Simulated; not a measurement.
# Pt4Pb4Sr4, PBE: a self-consistent calculation at fixed positions

Program: an electronic-structure code (development build), plane waves with its own PAW datasets. The cell is a known structure type with other elements put in, then strained and with its atoms displaced. It was generated, and needn't be a real material.

## Input

Lengths are in Å, energies in eV and positions fractional. Keys for the starting density, mixing and convergence are left out.

```yaml
crystal:
  lattice:
    - [7.692089, 0.124072, 0.037571]
    - [0.073338, 4.445424, 0.025844]
    - [0.042846, 0.049862, 8.487189]
  atoms:
    - { symbol: Pt, position: [0.238278, 0.185426, 0.396414] }
    - { symbol: Pt, position: [0.247039, 0.77885, 0.872826] }
    - { symbol: Pt, position: [0.752717, 0.279596, 0.131965] }
    - { symbol: Pt, position: [0.757722, 0.739888, 0.611529] }
    - { symbol: Pb, position: [0.147547, 0.256086, 0.073422] }
    - { symbol: Pb, position: [0.363125, 0.740014, 0.545307] }
    - { symbol: Pb, position: [0.645916, 0.194423, 0.42936] }
    - { symbol: Pb, position: [0.868398, 0.748376, 0.943611] }
    - { symbol: Sr, position: [0.014965, 0.282332, 0.661322] }
    - { symbol: Sr, position: [0.471797, 0.789415, 0.193861] }
    - { symbol: Sr, position: [0.547819, 0.215741, 0.822597] }
    - { symbol: Sr, position: [0.966984, 0.73641, 0.315033] }
kpoints:
  mp_grid: { grid: [3, 4, 2], shift: [0.5, 0.5, 0.5] }
magnetization:
  spin_polarized: false
scf:
  occupations: { method: fermi_dirac }
  lower_state_search: "off"
hamiltonian:
  pseudopotentials: { kind: paw }
  xc: pbe
basis:
  ecutwfc: 420
```

## Result

- Free energy: -111900.2131 eV per cell, -9325.0178 eV per atom (its zero depends on the PAW datasets)
- Energy extrapolated to zero smearing: -111900.1157 eV per cell
- Valence electrons: 168
- k-points at the start of the run: 12
- Spin: not polarised

Electrons near each atom are the smooth valence density's integral over a sphere (radii in Å: Pt 1.40, Pb 1.40, Sr 1.40). The spheres may overlap, only waves up to 11 Å⁻¹ are summed, and the values aren't ionic charges.

| Atom | Electrons |
|---|---|
| Pt 1 | 17.14 |
| Pt 2 | 16.93 |
| Pt 3 | 17.05 |
| Pt 4 | 17.06 |
| Pb 5 | 12.14 |
| Pb 6 | 12.24 |
| Pb 7 | 12.25 |
| Pb 8 | 12.16 |
| Sr 9 | 8.19 |
| Sr 10 | 8.17 |
| Sr 11 | 8.10 |
| Sr 12 | 8.19 |

Long-wave Fourier components of the smooth valence density, as its integral over the cell times exp(-iG·r), in electrons:

| h k l | d, Å | Re | Im |
|---|---|---|---|
| 0 0 1 | 8.486 | -4.78 | -3.81 |
| 1 0 0 | 7.689 | 3.16 | 1.67 |
| 1 0 1 | 5.726 | 14.3 | 0.67 |
| 1 0 -1 | 5.671 | 11.6 | -0.21 |
| 0 1 0 | 4.443 | 8.18 | 1.84 |
| 0 0 2 | 4.243 | 16.5 | 0.47 |
| 0 1 1 | 3.955 | -32.1 | -3.02 |
| 0 1 -1 | 3.918 | 23.2 | 1.85 |
| 1 1 0 | 3.903 | -4.50 | -8.01 |
| 2 0 0 | 3.844 | -37.9 | -0.12 |
| 1 -1 0 | 3.794 | -7.02 | -7.16 |
| 1 0 2 | 3.730 | 29.4 | -6.31 |
| 1 0 -2 | 3.700 | -27.0 | -0.59 |
| 1 1 1 | 3.566 | 9.20 | 2.54 |

This state isn't known to be the ground state.
